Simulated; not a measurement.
# FeO, PBE: a self-consistent calculation at fixed positions

Program: an electronic-structure code (development build), plane waves with its own PAW datasets. The cell is a known structure type with other elements put in, at an estimated volume. It was generated, and needn't be a real material.

## Input

Lengths are in Å, energies in eV and positions fractional. Keys for the starting density, mixing and convergence are left out.

```yaml
crystal:
  lattice:
    - [0.0, 2.32581608, 2.32581608]
    - [2.32581608, 0.0, 2.32581608]
    - [2.32581608, 2.32581608, 0.0]
  atoms:
    - { symbol: Fe, position: [0.0, 0.0, 0.0], spin: 4.0 }
    - { symbol: O, position: [0.25, 0.25, 0.25] }
kpoints:
  mp_grid: { grid: [7, 7, 7], shift: [0.0, 0.0, 0.0] }
magnetization:
  spin_polarized: true
scf:
  occupations: { method: fermi_dirac }
hamiltonian:
  pseudopotentials: { kind: paw }
  xc: pbe
basis:
  ecutwfc: 420
```

## Result

- Free energy: -5047.1949 eV per cell, -2523.5975 eV per atom (its zero depends on the PAW datasets)
- Energy extrapolated to zero smearing: -5047.1642 eV per cell
- Valence electrons: 22
- k-points at the start of the run: 20
- Spin: collinear
- Total spin moment of the cell: about 4.0 μB

Electrons near each atom are the smooth valence density's integral over a sphere (radii in Å: Fe 1.40, O 0.95). The spheres may overlap, only waves up to 11 Å⁻¹ are summed, and the values aren't ionic charges. The spin moments are the program's own, from other spheres that don't overlap.

| Atom | Electrons | Spin moment, μB |
|---|---|---|
| Fe 1 | 15.57 | 3.33 |
| O 2 | 5.70 | 0.31 |

Long-wave Fourier components of the smooth valence density, as its integral over the cell times exp(-iG·r), in electrons:

| h k l | d, Å | Re | Im |
|---|---|---|---|
| 0 1 0 | 2.686 | 10.6 | -4.13 |
| 1 0 0 | 2.686 | 10.6 | -4.13 |
| 1 1 1 | 2.686 | 10.6 | 4.13 |
| 0 0 1 | 2.686 | 10.6 | -4.13 |
| 0 1 1 | 2.326 | 5.98 | 0.00 |
| 1 0 1 | 2.326 | 5.98 | 0.00 |
| 1 1 0 | 2.326 | 5.98 | 0.00 |
| 1 -1 0 | 1.645 | 8.98 | 0.00 |
| 0 1 -1 | 1.645 | 8.98 | 0.00 |
| 1 0 -1 | 1.645 | 8.98 | 0.00 |
| 1 2 1 | 1.645 | 8.98 | 0.00 |
| 2 1 1 | 1.645 | 8.98 | 0.00 |
| 1 1 2 | 1.645 | 8.98 | 0.00 |
| 0 2 1 | 1.403 | 5.40 | 1.50 |

This state isn't known to be the ground state.
